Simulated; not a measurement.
# Pb2F2Cl2, PBE: a self-consistent calculation at fixed positions

Program: an electronic-structure code (development build), plane waves with its own PAW datasets. The cell is a known structure type with other elements put in, at an estimated volume. It was generated, and needn't be a real material.

## Input

Lengths are in Å, energies in eV and positions fractional. Keys for the starting density, mixing and convergence are left out.

```yaml
crystal:
  lattice:
    - [4.142927, 0.0, 0.0]
    - [0.0, 4.142927, 0.0]
    - [0.0, 0.0, 7.522683]
  atoms:
    - { symbol: Pb, position: [0.0, 0.5, 0.195] }
    - { symbol: Pb, position: [0.5, 0.0, 0.805] }
    - { symbol: F, position: [0.0, 0.0, 0.0] }
    - { symbol: F, position: [0.5, 0.5, 0.0] }
    - { symbol: Cl, position: [0.0, 0.5, 0.65] }
    - { symbol: Cl, position: [0.5, 0.0, 0.35] }
kpoints:
  mp_grid: { grid: [4, 4, 3], shift: [0.5, 0.5, 0.0] }
magnetization:
  spin_polarized: false
scf:
  occupations: { method: fermi_dirac }
  lower_state_search: "off"
hamiltonian:
  pseudopotentials: { kind: paw }
  xc: pbe
basis:
  ecutwfc: 420
```

## Result

- Free energy: -27593.7249 eV per cell, -4598.9541 eV per atom (its zero depends on the PAW datasets)
- Energy extrapolated to zero smearing: -27593.7249 eV per cell
- Valence electrons: 56
- k-points at the start of the run: 6
- Spin: not polarised

Electrons near each atom are the smooth valence density's integral over a sphere (radii in Å: Pb 1.40, F 0.96, Cl 1.28). The spheres may overlap, only waves up to 11 Å⁻¹ are summed, and the values aren't ionic charges.

| Atom | Electrons |
|---|---|
| Pb 1 | 11.71 |
| Pb 2 | 11.71 |
| F 3 | 6.67 |
| F 4 | 6.67 |
| Cl 5 | 6.17 |
| Cl 6 | 6.17 |

Long-wave Fourier components of the smooth valence density, as its integral over the cell times exp(-iG·r), in electrons:

| h k l | d, Å | Re | Im |
|---|---|---|---|
| 0 0 1 | 7.523 | 14.4 | 0.00 |
| 0 0 2 | 3.761 | -4.64 | 0.00 |
| 0 1 1 | 3.629 | 0.00 | 9.28 |
| 0 1 -1 | 3.629 | 0.00 | -9.28 |
| 1 0 1 | 3.629 | 0.00 | -9.28 |
| 1 0 -1 | 3.629 | 0.00 | 9.28 |
| 1 1 0 | 2.929 | -10.5 | 0.00 |
| 1 -1 0 | 2.929 | -10.5 | 0.00 |
| 0 1 2 | 2.785 | 0.00 | 14.7 |
| 0 1 -2 | 2.785 | 0.00 | -14.7 |
| 1 0 2 | 2.785 | 0.00 | -14.7 |
| 1 0 -2 | 2.785 | 0.00 | 14.7 |
| 1 1 1 | 2.730 | 9.41 | 0.00 |
| 1 1 -1 | 2.730 | 9.41 | 0.00 |

This state isn't known to be the ground state.
